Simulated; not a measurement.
# O8TaCs3, LDA: a self-consistent calculation at fixed positions

Program: an electronic-structure code (development build), plane waves with its own PAW datasets. The cell is a known structure type with other elements put in, at an estimated volume. It was generated, and needn't be a real material.

## Input

Lengths are in Å, energies in eV and positions fractional. Keys for the starting density, mixing and convergence are left out.

```yaml
crystal:
  lattice:
    - [-3.581586, 3.581586, 4.093966]
    - [3.581586, -3.581586, 4.093966]
    - [3.581586, 3.581586, -4.093966]
  atoms:
    - { symbol: O, position: [0.339, 0.339, 0.272] }
    - { symbol: O, position: [0.661, 0.933, 0.0] }
    - { symbol: O, position: [0.067, 0.067, 0.728] }
    - { symbol: O, position: [0.933, 0.661, 0.0] }
    - { symbol: Ta, position: [0.0, 0.0, 0.0] }
    - { symbol: Cs, position: [0.5, 0.5, 0.0] }
    - { symbol: O, position: [0.272, 0.272, 0.428] }
    - { symbol: O, position: [0.728, 0.156, 0.0] }
    - { symbol: O, position: [0.844, 0.844, 0.572] }
    - { symbol: O, position: [0.156, 0.728, 0.0] }
    - { symbol: Cs, position: [0.75, 0.25, 0.5] }
    - { symbol: Cs, position: [0.25, 0.75, 0.5] }
kpoints:
  mp_grid: { grid: [4, 4, 4], shift: [0.0, 0.0, 0.0] }
magnetization:
  spin_polarized: false
scf:
  occupations: { method: gaussian, width: 0.268 }
  lower_state_search: "off"
hamiltonian:
  pseudopotentials: { kind: paw }
  xc: lda
basis:
  ecutwfc: 420
```

## Result

- Free energy: -30634.5032 eV per cell, -2552.8753 eV per atom (its zero depends on the PAW datasets)
- Energy extrapolated to zero smearing: -30634.5032 eV per cell
- Valence electrons: 88
- k-points at the start of the run: 13
- Spin: not polarised

Electrons near each atom are the smooth valence density's integral over a sphere (radii in Å: O 0.95, Ta 1.40, Cs 1.40). The spheres may overlap, only waves up to 11 Å⁻¹ are summed, and the values aren't ionic charges.

| Atom | Electrons |
|---|---|
| O 1 | 5.71 |
| O 2 | 5.71 |
| O 3 | 5.71 |
| O 4 | 5.71 |
| Ta 5 | 11.14 |
| Cs 6 | 6.72 |
| O 7 | 5.67 |
| O 8 | 5.67 |
| O 9 | 5.67 |
| O 10 | 5.67 |
| Cs 11 | 6.74 |
| Cs 12 | 6.74 |

Long-wave Fourier components of the smooth valence density, as its integral over the cell times exp(-iG·r), in electrons:

| h k l | d, Å | Re | Im |
|---|---|---|---|
| 0 1 0 | 5.391 | 12.5 | 0.00 |
| 0 1 -1 | 5.391 | 12.5 | 0.00 |
| 1 0 0 | 5.391 | 12.5 | 0.00 |
| 1 0 -1 | 5.391 | 12.5 | 0.00 |
| 0 0 1 | 5.065 | 14.1 | 0.00 |
| 1 -1 0 | 5.065 | 14.1 | 0.00 |
| 1 1 -1 | 4.094 | 1.85 | 0.00 |
| 1 -1 1 | 3.582 | -0.04 | 0.00 |
| 1 -1 -1 | 3.582 | -0.04 | 0.00 |
| 0 2 -1 | 3.184 | 11.0 | -17.0 |
| 1 1 0 | 3.184 | 11.0 | 17.0 |
| 1 1 -2 | 3.184 | 11.0 | 17.0 |
| 2 0 -1 | 3.184 | 11.0 | -17.0 |
| 0 1 1 | 2.983 | -0.24 | 14.9 |

This state isn't known to be the ground state.
